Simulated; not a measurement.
# TlCl, a composed functional: a self-consistent calculation at fixed positions

Program: an electronic-structure code (development build), plane waves with its own PAW datasets. The cell is strained, with displaced atoms. It was generated, and needn't be a real material.

## Input

Lengths are in Å, energies in eV and positions fractional. Keys for the starting density, mixing and convergence are left out.

```yaml
crystal:
  lattice:
    - [3.919955, 0.025426, -0.010855]
    - [0.025426, 3.899441, -0.082258]
    - [-0.010855, -0.082258, 3.883316]
  atoms:
    - { symbol: Tl, position: [0.015904, 0.032166, 0.017225] }
    - { symbol: Cl, position: [0.49754, 0.500233, 0.494772] }
kpoints:
  mp_grid: { grid: [5, 5, 5], shift: [0.5, 0.0, 0.0] }
magnetization:
  spin_polarized: false
scf:
  occupations: { method: fermi_dirac }
  lower_state_search: "off"
hamiltonian:
  pseudopotentials: { kind: paw }
  xc: { exchange: slater, correlation: none }
basis:
  ecutwfc: 420
```

## Result

- Free energy: -11924.6090 eV per cell, -5962.3045 eV per atom (its zero depends on the PAW datasets)
- Energy extrapolated to zero smearing: -11924.6090 eV per cell
- Valence electrons: 20
- k-points at the start of the run: 63
- Spin: not polarised

Electrons near each atom are the smooth valence density's integral over a sphere (radii in Å: Tl 1.40, Cl 1.28). The spheres may overlap, only waves up to 11 Å⁻¹ are summed, and the values aren't ionic charges.

| Atom | Electrons |
|---|---|
| Tl 1 | 11.08 |
| Cl 2 | 6.06 |

Long-wave Fourier components of the smooth valence density, as its integral over the cell times exp(-iG·r), in electrons:

| h k l | d, Å | Re | Im |
|---|---|---|---|
| 1 0 0 | 3.920 | 3.89 | -0.93 |
| 0 1 0 | 3.897 | 3.75 | -1.71 |
| 0 0 1 | 3.881 | 3.87 | -1.07 |
| 0 1 -1 | 2.810 | 9.49 | -0.70 |
| 1 1 0 | 2.781 | 9.11 | -1.82 |
| 1 0 -1 | 2.765 | 9.32 | 0.00 |
| 1 0 1 | 2.751 | 9.11 | -1.13 |
| 1 -1 0 | 2.746 | 9.19 | 0.68 |
| 0 1 1 | 2.693 | 8.69 | -1.75 |
| 1 1 -1 | 2.298 | 2.79 | -0.90 |
| 1 -1 1 | 2.270 | 2.85 | -0.13 |
| 1 1 1 | 2.225 | 2.41 | -1.94 |
| 1 -1 -1 | 2.214 | 2.68 | 0.99 |
| 2 0 0 | 1.960 | 4.82 | -0.68 |

This state isn't known to be the ground state.
